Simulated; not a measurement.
# Cu4Ag4S4, r2SCAN: a self-consistent calculation at fixed positions

Program: an electronic-structure code (development build), plane waves with its own PAW datasets. The cell is strained, with displaced atoms. It was generated, and needn't be a real material.

## Input

Lengths are in Å, energies in eV and positions fractional. Keys for the starting density, mixing and convergence are left out.

```yaml
crystal:
  lattice:
    - [6.098153, 3.311208, -0.033697]
    - [2.039293, -3.323307, -0.005765]
    - [2.068158, 3.327132, -8.086171]
  atoms:
    - { symbol: Cu, position: [0.341067, 0.223246, 0.752145] }
    - { symbol: Cu, position: [0.836603, 0.711689, 0.754606] }
    - { symbol: Cu, position: [0.159039, 0.279434, 0.252485] }
    - { symbol: Cu, position: [0.657384, 0.765445, 0.253304] }
    - { symbol: Ag, position: [0.256703, 0.744268, 0.492569] }
    - { symbol: Ag, position: [0.740137, 0.256584, 0.508805] }
    - { symbol: Ag, position: [0.000606, 0.99696, 0.001562] }
    - { symbol: Ag, position: [0.504253, 0.491182, 0.000634] }
    - { symbol: S, position: [0.007587, 0.191695, 0.752949] }
    - { symbol: S, position: [0.513561, 0.708312, 0.75701] }
    - { symbol: S, position: [0.480473, 0.308303, 0.253443] }
    - { symbol: S, position: [0.976946, 0.793883, 0.257201] }
kpoints:
  mp_grid: { grid: [3, 5, 3], shift: [0.0, 0.0, 0.5] }
magnetization:
  spin_polarized: false
scf:
  occupations: { method: fermi_dirac }
  lower_state_search: "off"
hamiltonian:
  pseudopotentials: { kind: paw }
  xc: r2scan
basis:
  ecutwfc: 500
```

## Result

- Free energy: -60565.9293 eV per cell, -5047.1608 eV per atom (its zero depends on the PAW datasets)
- Energy extrapolated to zero smearing: -60565.9275 eV per cell
- Valence electrons: 176
- k-points at the start of the run: 23
- Spin: not polarised

Electrons near each atom are the smooth valence density's integral over a sphere (radii in Å: Cu 1.40, Ag 1.40, S 1.32). The spheres may overlap, only waves up to 11 Å⁻¹ are summed, and the values aren't ionic charges.

| Atom | Electrons |
|---|---|
| Cu 1 | 18.65 |
| Cu 2 | 18.76 |
| Cu 3 | 18.69 |
| Cu 4 | 18.73 |
| Ag 5 | 18.05 |
| Ag 6 | 18.02 |
| Ag 7 | 17.99 |
| Ag 8 | 18.03 |
| S 9 | 5.50 |
| S 10 | 5.54 |
| S 11 | 5.58 |
| S 12 | 5.50 |

Long-wave Fourier components of the smooth valence density, as the integral over the cell of the density times exp(-iG·r), in electrons:

| h k l | d, Å | Re | Im |
|---|---|---|---|
| 0 0 1 | 8.072 | 0.13 | -0.09 |
| 1 0 1 | 6.389 | -0.45 | 0.21 |
| 1 0 0 | 6.346 | -2.35 | 0.84 |
| 1 0 2 | 4.270 | 1.44 | -0.05 |
| 1 0 -1 | 4.231 | 3.54 | 0.85 |
| 0 0 2 | 4.036 | -20.4 | 2.88 |
| 0 1 0 | 3.787 | -3.59 | -0.34 |
| 0 1 -1 | 3.783 | -0.86 | -1.21 |
| 1 1 0 | 3.474 | 1.34 | -1.44 |
| 2 0 1 | 3.465 | 1.90 | -0.45 |
| 1 -1 1 | 3.320 | 83.8 | -3.16 |
| 1 1 1 | 3.199 | -11.8 | -0.21 |
| 2 0 2 | 3.195 | 13.8 | -2.02 |
| 1 1 -1 | 3.183 | 11.7 | 1.13 |

This state isn't known to be the ground state.
